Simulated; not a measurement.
# K2Cu2O6, r2SCAN: a self-consistent calculation at fixed positions

Program: an electronic-structure code (development build), plane waves with its own PAW datasets. The cell is a known structure type with other elements put in, at an estimated volume. It was generated, and needn't be a real material.

## Input

Lengths are in Å, energies in eV and positions fractional. Keys for the starting density, mixing and convergence are left out.

```yaml
crystal:
  lattice:
    - [-4.00211275, 2.85082382, 2.86057635]
    - [0.0, -2.85082382, 2.86057635]
    - [-4.00211275, -2.85082382, -2.86057635]
  atoms:
    - { symbol: K, position: [0.0, 0.0, 0.0] }
    - { symbol: K, position: [0.5, 0.0, 0.5] }
    - { symbol: Cu, position: [0.00715, 0.5143, 0.49285], spin: 1.0 }
    - { symbol: Cu, position: [0.50715, 0.5143, 0.99285], spin: 1.0 }
    - { symbol: O, position: [0.2445, 0.489, 0.7555] }
    - { symbol: O, position: [0.7445, 0.489, 0.2555] }
    - { symbol: O, position: [0.002215, 0.99223, 0.497785] }
    - { symbol: O, position: [0.502215, 0.99223, 0.997785] }
    - { symbol: O, position: [0.246115, 0.50443, 0.253885] }
    - { symbol: O, position: [0.746115, 0.50443, 0.753885] }
kpoints:
  mp_grid: { grid: [3, 5, 3], shift: [0.5, 0.5, 0.5] }
magnetization:
  spin_polarized: true
scf:
  occupations: { method: fermi_dirac }
hamiltonian:
  pseudopotentials: { kind: paw }
  xc: r2scan
basis:
  ecutwfc: 500
```

## Result

- Free energy: -19747.4806 eV per cell, -1974.7481 eV per atom (its zero depends on the PAW datasets)
- Energy extrapolated to zero smearing: -19747.3997 eV per cell
- Valence electrons: 92
- k-points at the start of the run: 23 (the crystal's symmetry wasn't imposed)
- Spin: collinear
- Total spin moment of the cell: about -5.2 μB

Electrons near each atom are the smooth valence density's integral over a sphere (radii in Å: K 1.40, Cu 1.40, O 0.95). The spheres may overlap, only waves up to 11 Å⁻¹ are summed, and the values aren't ionic charges. The spin moments are the program's own, from other spheres that don't overlap.

| Atom | Electrons | Spin moment, μB |
|---|---|---|
| K 1 | 7.83 | 0.00 |
| K 2 | 7.83 | 0.00 |
| Cu 3 | 18.94 | -0.32 |
| Cu 4 | 18.94 | -0.32 |
| O 5 | 5.46 | -0.68 |
| O 6 | 5.46 | -0.68 |
| O 7 | 5.47 | -0.61 |
| O 8 | 5.47 | -0.61 |
| O 9 | 5.43 | -0.79 |
| O 10 | 5.43 | -0.79 |

Long-wave Fourier components of the smooth valence density, as its integral over the cell times exp(-iG·r), in electrons:

| h k l | d, Å | Re | Im |
|---|---|---|---|
| 0 1 0 | 4.039 | -29.3 | 2.94 |
| 1 0 -1 | 4.039 | -29.4 | 2.94 |
| 1 0 1 | 4.002 | -29.4 | 0.00 |
| 0 1 -1 | 3.296 | 0.00 | -0.13 |
| 1 1 0 | 3.296 | 0.00 | -0.13 |
| 0 1 1 | 3.289 | -0.01 | -0.13 |
| 1 -1 0 | 3.289 | -0.01 | 0.13 |
| 1 1 -1 | 2.861 | 28.8 | -4.23 |
| 1 -1 -1 | 2.851 | 29.3 | 0.00 |
| 0 0 2 | 2.843 | 29.1 | 3.77 |
| 1 1 1 | 2.843 | 28.8 | -3.78 |
| 2 0 0 | 2.843 | 29.1 | -3.77 |
| 1 -1 1 | 2.843 | 28.8 | 3.78 |
| 0 1 -2 | 2.327 | 3.96 | 5.83 |

This state isn't known to be the ground state.
